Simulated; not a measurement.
# K2CdSe2O6, a composed functional: a self-consistent calculation at fixed positions

Program: an electronic-structure code (development build), plane waves with its own PAW datasets. The cell matches entry 1560327 of the Crystallography Open Database, at 0.984 times its volume per atom.

## Input

Lengths are in Å, energies in eV and positions fractional. Keys for the starting density, mixing and convergence are left out.

```yaml
crystal:
  lattice:
    - [5.666645, 0.0, 0.0]
    - [-2.833322, 4.907459, 0.0]
    - [0.0, -3.271636, 6.281994]
  atoms:
    - { symbol: K, position: [0.80396, 0.60782, 0.41178] }
    - { symbol: K, position: [0.19604, 0.39218, 0.58822] }
    - { symbol: Cd, position: [0.0, 0.0, 0.0] }
    - { symbol: Se, position: [0.624, 0.2479, 0.8719] }
    - { symbol: Se, position: [0.376, 0.7521, 0.1281] }
    - { symbol: O, position: [0.74196, 0.01822, 0.76018] }
    - { symbol: O, position: [0.74196, 0.48392, 0.76018] }
    - { symbol: O, position: [0.27626, 0.01822, 0.76018] }
    - { symbol: O, position: [0.25804, 0.98178, 0.23982] }
    - { symbol: O, position: [0.72374, 0.98178, 0.23982] }
    - { symbol: O, position: [0.25804, 0.51608, 0.23982] }
kpoints:
  mp_grid: { grid: [4, 4, 3], shift: [0.0, 0.5, 0.0] }
magnetization:
  spin_polarized: false
scf:
  occupations: { method: fermi_dirac }
  lower_state_search: "off"
hamiltonian:
  pseudopotentials: { kind: paw }
  xc: { exchange: r2scan, correlation: pbesol }
basis:
  ecutwfc: 500
```

## Result

- Free energy: -25756.0923 eV per cell, -2341.4629 eV per atom (its zero depends on the PAW datasets)
- Energy extrapolated to zero smearing: -25756.0923 eV per cell
- Valence electrons: 106
- k-points at the start of the run: 24
- Spin: not polarised

Electrons near each atom are the smooth valence density's integral over a sphere (radii in Å: K 1.40, Cd 1.40, Se 1.40, O 0.95). The spheres may overlap, only waves up to 11 Å⁻¹ are summed, and the values aren't ionic charges.

| Atom | Electrons |
|---|---|
| K 1 | 7.83 |
| K 2 | 7.83 |
| Cd 3 | 18.63 |
| Se 4 | 17.11 |
| Se 5 | 17.11 |
| O 6 | 5.82 |
| O 7 | 5.82 |
| O 8 | 5.82 |
| O 9 | 5.82 |
| O 10 | 5.82 |
| O 11 | 5.82 |

Long-wave Fourier components of the smooth valence density, as its integral over the cell times exp(-iG·r), in electrons:

| h k l | d, Å | Re | Im |
|---|---|---|---|
| 0 0 1 | 6.282 | 26.8 | 0.00 |
| 0 1 -1 | 4.749 | -0.38 | 0.00 |
| 1 0 0 | 4.749 | -0.38 | 0.00 |
| 1 -1 0 | 4.749 | -0.40 | 0.00 |
| 0 1 0 | 4.353 | 16.8 | 0.00 |
| 1 0 -1 | 4.353 | 16.8 | 0.00 |
| 1 -1 1 | 4.353 | 16.8 | 0.00 |
| 1 -1 -1 | 3.399 | -15.7 | 0.00 |
| 0 1 -2 | 3.399 | -15.7 | 0.00 |
| 1 0 1 | 3.399 | -15.7 | 0.00 |
| 0 0 2 | 3.141 | -9.66 | 0.00 |
| 0 1 1 | 2.989 | 42.1 | 0.00 |
| 1 0 -2 | 2.989 | 42.1 | 0.00 |
| 1 -1 2 | 2.989 | 42.1 | 0.00 |

This state isn't known to be the ground state.
